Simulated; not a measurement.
# Ni2SmP2, PBE: a self-consistent calculation at fixed positions

Program: an electronic-structure code (development build), plane waves with its own PAW datasets. The cell is disordered. It was generated, and needn't be a real material.

## Input

Lengths are in Å, energies in eV and positions fractional. Keys for the starting density, mixing and convergence are left out.

```yaml
crystal:
  lattice:
    - [4.43932, -0.086104, -0.212707]
    - [-0.917753, 4.36239, 0.716324]
    - [-0.169737, -0.032151, 4.06199]
  atoms:
    - { symbol: Ni, position: [0.424543, 0.291558, 0.603321] }
    - { symbol: Ni, position: [0.528809, 0.922442, 0.161924] }
    - { symbol: Sm, position: [0.944615, 0.537503, 0.267445] }
    - { symbol: P, position: [0.739596, 0.953219, 0.674371] }
    - { symbol: P, position: [0.114518, 0.116367, 0.007953] }
kpoints:
  mp_grid: { grid: [4, 4, 5], shift: [0.0, 0.5, 0.0] }
magnetization:
  spin_polarized: false
scf:
  occupations: { method: fermi_dirac }
  lower_state_search: "off"
hamiltonian:
  pseudopotentials: { kind: paw }
  xc: pbe
basis:
  ecutwfc: 420
```

## Result

- Free energy: -21432.6928 eV per cell, -4286.5386 eV per atom (its zero depends on the PAW datasets)
- Energy extrapolated to zero smearing: -21432.3371 eV per cell
- Valence electrons: 62
- k-points at the start of the run: 40
- Spin: not polarised

Electrons near each atom are the smooth valence density's integral over a sphere (radii in Å: Ni 1.38, Sm 1.40, P 1.39). The spheres may overlap, only waves up to 11 Å⁻¹ are summed, and the values aren't ionic charges.

| Atom | Electrons |
|---|---|
| Ni 1 | 17.83 |
| Ni 2 | 18.11 |
| Sm 3 | 13.97 |
| P 4 | 5.09 |
| P 5 | 5.23 |

Long-wave Fourier components of the smooth valence density, as the integral over the cell of the density times exp(-iG·r), in electrons:

| h k l | d, Å | Re | Im |
|---|---|---|---|
| 0 1 0 | 4.349 | 3.77 | -6.25 |
| 1 0 0 | 4.320 | -16.3 | 0.63 |
| 0 0 1 | 4.008 | -3.75 | -12.3 |
| 1 -1 0 | 3.468 | -6.99 | -4.88 |
| 0 1 1 | 3.183 | 26.3 | 10.2 |
| 1 0 -1 | 3.022 | -3.99 | 8.17 |
| 1 0 1 | 2.861 | 10.0 | -0.01 |
| 1 -1 -1 | 2.856 | -17.5 | -9.32 |
| 1 1 0 | 2.776 | -23.5 | 7.80 |
| 0 1 -1 | 2.757 | -4.24 | 14.9 |
| 1 -1 1 | 2.438 | -2.69 | 30.0 |
| 1 1 1 | 2.345 | -14.5 | 2.03 |
| 1 1 -1 | 2.225 | 7.94 | -25.0 |
| 0 2 0 | 2.175 | 2.19 | 12.0 |

This state isn't known to be the ground state. Spin polarisation was switched off, and a magnetic state may lie much lower.
